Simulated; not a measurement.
# Ta3Ni8, PBE: a self-consistent calculation at fixed positions

Program: an electronic-structure code (development build), plane waves with its own PAW datasets. The system is an isolated atom, molecule or cluster in a periodic box.

## Input

Lengths are in Å, energies in eV and positions fractional. Keys for the starting density, mixing and convergence are left out.

```yaml
crystal:
  lattice:
    - [17.21502, 0.0, 0.0]
    - [0.0, 17.21502, 0.0]
    - [0.0, 0.0, 17.21502]
  atoms:
    - { symbol: Ta, position: [0.5, 0.5, 0.5] }
    - { symbol: Ni, position: [0.587748498, 0.587748498, 0.587748498] }
    - { symbol: Ni, position: [0.412251502, 0.412251502, 0.587748498] }
    - { symbol: Ni, position: [0.412251502, 0.412251502, 0.412251502] }
    - { symbol: Ni, position: [0.412251502, 0.587748498, 0.412251502] }
    - { symbol: Ni, position: [0.587748498, 0.412251502, 0.412251502] }
    - { symbol: Ni, position: [0.587748498, 0.412251502, 0.587748498] }
    - { symbol: Ni, position: [0.587748498, 0.587748498, 0.412251502] }
    - { symbol: Ni, position: [0.412251502, 0.587748498, 0.587748498] }
    - { symbol: Ta, position: [0.675496995, 0.5, 0.324503005] }
    - { symbol: Ta, position: [0.675496995, 0.324503005, 0.5] }
kpoints:
  mp_grid: { grid: [1, 1, 1], shift: [0.0, 0.0, 0.0] }
magnetization:
  spin_polarized: false
scf:
  occupations: { method: gaussian, width: 0.1663 }
  lower_state_search: "off"
hamiltonian:
  pseudopotentials: { kind: paw }
  xc: pbe
total_charge: -1
basis:
  ecutwfc: 420
```

## Result

- Free energy: -76485.7870 eV per cell, -6953.2534 eV per atom (its zero depends on the PAW datasets)
- Energy extrapolated to zero smearing: -76485.5700 eV per cell
- Valence electrons: 184
- k-points at the start of the run: 1
- Spin: not polarised

Electrons near each atom are the smooth valence density's integral over a sphere (radii in Å: Ta 1.40, Ni 1.38). The spheres may overlap, only waves up to 11 Å⁻¹ are summed, and the values aren't ionic charges.

| Atom | Electrons |
|---|---|
| Ta 1 | 11.04 |
| Ni 2 | 17.07 |
| Ni 3 | 17.07 |
| Ni 4 | 17.07 |
| Ni 5 | 17.07 |
| Ni 6 | 17.38 |
| Ni 7 | 17.22 |
| Ni 8 | 17.22 |
| Ni 9 | 17.06 |
| Ta 10 | 10.78 |
| Ta 11 | 10.78 |

Long-wave Fourier components of the smooth valence density, as its integral over the cell times exp(-iG·r), in electrons:

| h k l | d, Å | Re | Im |
|---|---|---|---|
| 0 0 1 | 17.215 | -153 | -11.3 |
| 0 1 0 | 17.215 | -153 | -11.3 |
| 1 0 0 | 17.215 | -146 | 22.7 |
| 0 1 1 | 12.173 | 126 | 22.0 |
| 0 1 -1 | 12.173 | 126 | 0.00 |
| 1 0 1 | 12.173 | 133 | -11.0 |
| 1 0 -1 | 12.173 | 113 | -21.0 |
| 1 1 0 | 12.173 | 133 | -11.0 |
| 1 -1 0 | 12.173 | 113 | -21.0 |
| 1 1 1 | 9.939 | -123 | 0.02 |
| 1 1 -1 | 9.939 | -104 | 9.75 |
| 1 -1 1 | 9.939 | -104 | 9.75 |
| 1 -1 -1 | 9.939 | -84.4 | 19.5 |
| 0 0 2 | 8.607 | 79.3 | 9.50 |

This state isn't known to be the ground state.
